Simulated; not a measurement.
# AuK, r2SCAN: a self-consistent calculation at fixed positions

Program: an electronic-structure code (development build), plane waves with its own PAW datasets. The system is an isolated atom, molecule or cluster in a periodic box.

## Input

Lengths are in Å, energies in eV and positions fractional. Keys for the starting density, mixing and convergence are left out.

```yaml
crystal:
  lattice:
    - [13.462604, 0.0, 0.0]
    - [0.0, 11.914093, 0.0]
    - [0.0, 0.0, 12.403602]
  atoms:
    - { symbol: Au, position: [0.375131458, 0.429311545, 0.423497797], spin: 1.0 }
    - { symbol: K, position: [0.624868542, 0.570688455, 0.576502203], spin: 1.0 }
kpoints:
  mp_grid: { grid: [1, 1, 1], shift: [0.0, 0.0, 0.0] }
magnetization:
  spin_polarized: true
scf:
  occupations: { method: cold, width: 0.0593 }
hamiltonian:
  pseudopotentials: { kind: paw }
  xc: r2scan
basis:
  ecutwfc: 500
```

## Result

- Free energy: -14703.5882 eV per cell, -7351.7941 eV per atom (its zero depends on the PAW datasets)
- Energy extrapolated to zero smearing: -14703.5882 eV per cell
- Valence electrons: 28
- k-points at the start of the run: 1
- Spin: collinear, with every site's spin moment under 0.01 μB

Electrons near each atom are the smooth valence density's integral over a sphere (radii in Å: Au 1.40, K 1.40). The spheres may overlap, only waves up to 11 Å⁻¹ are summed, and the values aren't ionic charges.

| Atom | Electrons |
|---|---|
| Au 1 | 17.71 |
| K 2 | 7.75 |

Long-wave Fourier components of the smooth valence density, as its integral over the cell times exp(-iG·r), in electrons:

| h k l | d, Å | Re | Im |
|---|---|---|---|
| 1 0 0 | 13.463 | -19.3 | -7.89 |
| 0 0 1 | 12.404 | -24.0 | -5.13 |
| 0 1 0 | 11.914 | -24.4 | -4.75 |
| 1 0 1 | 9.122 | 8.10 | 10.3 |
| 1 0 -1 | 9.122 | 25.0 | 3.20 |
| 1 1 0 | 8.922 | 8.97 | 10.1 |
| 1 -1 0 | 8.922 | 24.7 | 3.56 |
| 0 1 1 | 8.592 | 15.8 | 8.50 |
| 0 1 -1 | 8.592 | 26.0 | -0.39 |
| 1 1 1 | 7.243 | 3.23 | -10.3 |
| 1 1 -1 | 7.243 | -18.6 | -6.99 |
| 1 -1 1 | 7.243 | -17.3 | -7.52 |
| 1 -1 -1 | 7.243 | -25.1 | 1.44 |
| 2 0 0 | 6.731 | 0.26 | 10.2 |

This state isn't known to be the ground state.
